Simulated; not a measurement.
# Sr2Br4O8, r2SCAN: a self-consistent calculation at fixed positions

Program: an electronic-structure code (development build), plane waves with its own PAW datasets. The cell is a known structure type with other elements put in, then strained and with its atoms displaced. It was generated, and needn't be a real material.

## Input

Lengths are in Å, energies in eV and positions fractional. Keys for the starting density, mixing and convergence are left out.

```yaml
crystal:
  lattice:
    - [6.289082, -0.002733, -7.2e-05]
    - [3.147455, -6.710106, -0.001427]
    - [7.2e-05, -0.001304, -6.294344]
  atoms:
    - { symbol: Sr, position: [0.246046, 0.500393, 0.739801] }
    - { symbol: Sr, position: [0.774606, 0.520166, 0.252176] }
    - { symbol: Br, position: [0.574189, 0.854241, 0.745405] }
    - { symbol: Br, position: [0.931197, 0.170158, 0.750144] }
    - { symbol: Br, position: [0.440775, 0.136584, 0.245676] }
    - { symbol: Br, position: [0.066329, 0.865191, 0.275952] }
    - { symbol: O, position: [0.490304, 0.719388, 0.902366] }
    - { symbol: O, position: [0.005256, 0.276143, 0.892326] }
    - { symbol: O, position: [0.696433, 0.298493, 0.600507] }
    - { symbol: O, position: [0.809029, 0.694007, 0.614236] }
    - { symbol: O, position: [0.509846, 0.295761, 0.101998] }
    - { symbol: O, position: [0.956286, 0.693851, 0.156453] }
    - { symbol: O, position: [0.291439, 0.726659, 0.387487] }
    - { symbol: O, position: [0.199111, 0.288205, 0.404059] }
kpoints:
  mp_grid: { grid: [3, 3, 3], shift: [0.0, 0.5, 0.5] }
magnetization:
  spin_polarized: false
scf:
  occupations: { method: methfessel_paxton, width: 0.0282 }
  lower_state_search: "off"
hamiltonian:
  pseudopotentials: { kind: paw }
  xc: r2scan
basis:
  ecutwfc: 500
```

## Result

- Free energy: -22815.9772 eV per cell, -1629.7127 eV per atom (its zero depends on the PAW datasets)
- Energy extrapolated to zero smearing: -22815.9772 eV per cell
- Valence electrons: 96
- k-points at the start of the run: 14
- Spin: not polarised

Electrons near each atom are the smooth valence density's integral over a sphere (radii in Å: Sr 1.40, Br 1.40, O 0.95). The spheres may overlap, only waves up to 11 Å⁻¹ are summed, and the values aren't ionic charges.

| Atom | Electrons |
|---|---|
| Sr 1 | 7.91 |
| Sr 2 | 8.08 |
| Br 3 | 7.50 |
| Br 4 | 8.87 |
| Br 5 | 7.04 |
| Br 6 | 7.56 |
| O 7 | 5.78 |
| O 8 | 6.18 |
| O 9 | 5.78 |
| O 10 | 5.78 |
| O 11 | 5.71 |
| O 12 | 5.67 |
| O 13 | 5.94 |
| O 14 | 5.66 |

Long-wave Fourier components of the smooth valence density, as its integral over the cell times exp(-iG·r), in electrons:

| h k l | d, Å | Re | Im |
|---|---|---|---|
| 0 1 0 | 6.709 | -14.0 | 0.36 |
| 0 0 1 | 6.294 | -2.63 | -1.11 |
| 1 1 0 | 5.697 | -3.71 | -2.35 |
| 1 0 0 | 5.693 | 1.69 | 1.72 |
| 0 1 1 | 4.591 | 3.38 | -1.67 |
| 0 1 -1 | 4.589 | -2.13 | -0.70 |
| 1 1 1 | 4.224 | 6.75 | 0.41 |
| 1 1 -1 | 4.223 | -7.82 | -3.84 |
| 1 0 -1 | 4.222 | 2.18 | 2.69 |
| 1 0 1 | 4.222 | -7.32 | 0.06 |
| 1 2 0 | 3.646 | 3.44 | -3.49 |
| 1 -1 0 | 3.643 | -0.62 | -1.33 |
| 0 2 0 | 3.354 | -25.6 | -1.31 |
| 1 2 1 | 3.156 | 25.4 | -5.15 |

This state isn't known to be the ground state.
